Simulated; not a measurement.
# Ba2YbTaO6, PBE: a self-consistent calculation at fixed positions

Program: an electronic-structure code (development build), plane waves with its own PAW datasets. The cell is strained, with displaced atoms. It was generated, and needn't be a real material.

## Input

Lengths are in Å, energies in eV and positions fractional. Keys for the starting density, mixing and convergence are left out.

```yaml
crystal:
  lattice:
    - [-0.042235, 4.300276, 4.264574]
    - [4.495217, -0.090505, 4.312844]
    - [4.343051, 4.196381, 0.06166]
  atoms:
    - { symbol: Ba, position: [0.289795, 0.222158, 0.264394] }
    - { symbol: Ba, position: [0.770173, 0.766673, 0.732099] }
    - { symbol: Yb, position: [0.517835, 0.475093, 0.507241] }
    - { symbol: Ta, position: [0.01669, 0.015386, 0.969381] }
    - { symbol: O, position: [0.808612, 0.235828, 0.213442] }
    - { symbol: O, position: [0.237463, 0.775962, 0.273073] }
    - { symbol: O, position: [0.242847, 0.757732, 0.77072] }
    - { symbol: O, position: [0.817431, 0.22626, 0.7459] }
    - { symbol: O, position: [0.246351, 0.218149, 0.751849] }
    - { symbol: O, position: [0.755455, 0.756207, 0.253995] }
kpoints:
  mp_grid: { grid: [4, 4, 4], shift: [0.5, 0.0, 0.5] }
magnetization:
  spin_polarized: false
scf:
  occupations: { method: fermi_dirac }
  lower_state_search: "off"
hamiltonian:
  pseudopotentials: { kind: paw }
  xc: pbe
basis:
  ecutwfc: 420
```

## Result

- Free energy: -39044.9066 eV per cell, -3904.4907 eV per atom (its zero depends on the PAW datasets)
- Energy extrapolated to zero smearing: -39044.7520 eV per cell
- Valence electrons: 93
- k-points at the start of the run: 32
- Spin: not polarised

Electrons near each atom are the smooth valence density's integral over a sphere (radii in Å: Ba 1.40, Yb 1.40, Ta 1.40, O 0.95). The spheres may overlap, only waves up to 11 Å⁻¹ are summed, and the values aren't ionic charges.

| Atom | Electrons |
|---|---|
| Ba 1 | 7.34 |
| Ba 2 | 7.33 |
| Yb 3 | 22.11 |
| Ta 4 | 12.00 |
| O 5 | 5.65 |
| O 6 | 5.61 |
| O 7 | 5.65 |
| O 8 | 5.80 |
| O 9 | 5.80 |
| O 10 | 5.62 |

Long-wave Fourier components of the smooth valence density, as the integral over the cell of the density times exp(-iG·r), in electrons:

| h k l | d, Å | Re | Im |
|---|---|---|---|
| 0 1 0 | 5.106 | -4.82 | -3.77 |
| 1 0 0 | 5.033 | -6.07 | 0.55 |
| 1 1 1 | 4.971 | -8.12 | -0.10 |
| 0 0 1 | 4.878 | -11.2 | 2.69 |
| 0 1 1 | 4.436 | 27.5 | 1.71 |
| 1 0 1 | 4.290 | 28.0 | 0.70 |
| 1 1 0 | 4.257 | 27.2 | -3.41 |
| 1 -1 0 | 3.155 | 22.0 | -3.88 |
| 1 2 1 | 3.111 | 21.1 | -1.73 |
| 1 0 -1 | 3.033 | 20.6 | -3.70 |
| 2 1 1 | 3.028 | 21.0 | -4.03 |
| 1 1 2 | 3.017 | 21.0 | 2.95 |
| 0 1 -1 | 3.016 | 19.9 | -0.07 |
| 0 2 1 | 2.709 | -7.43 | -4.40 |

This state isn't known to be the ground state.
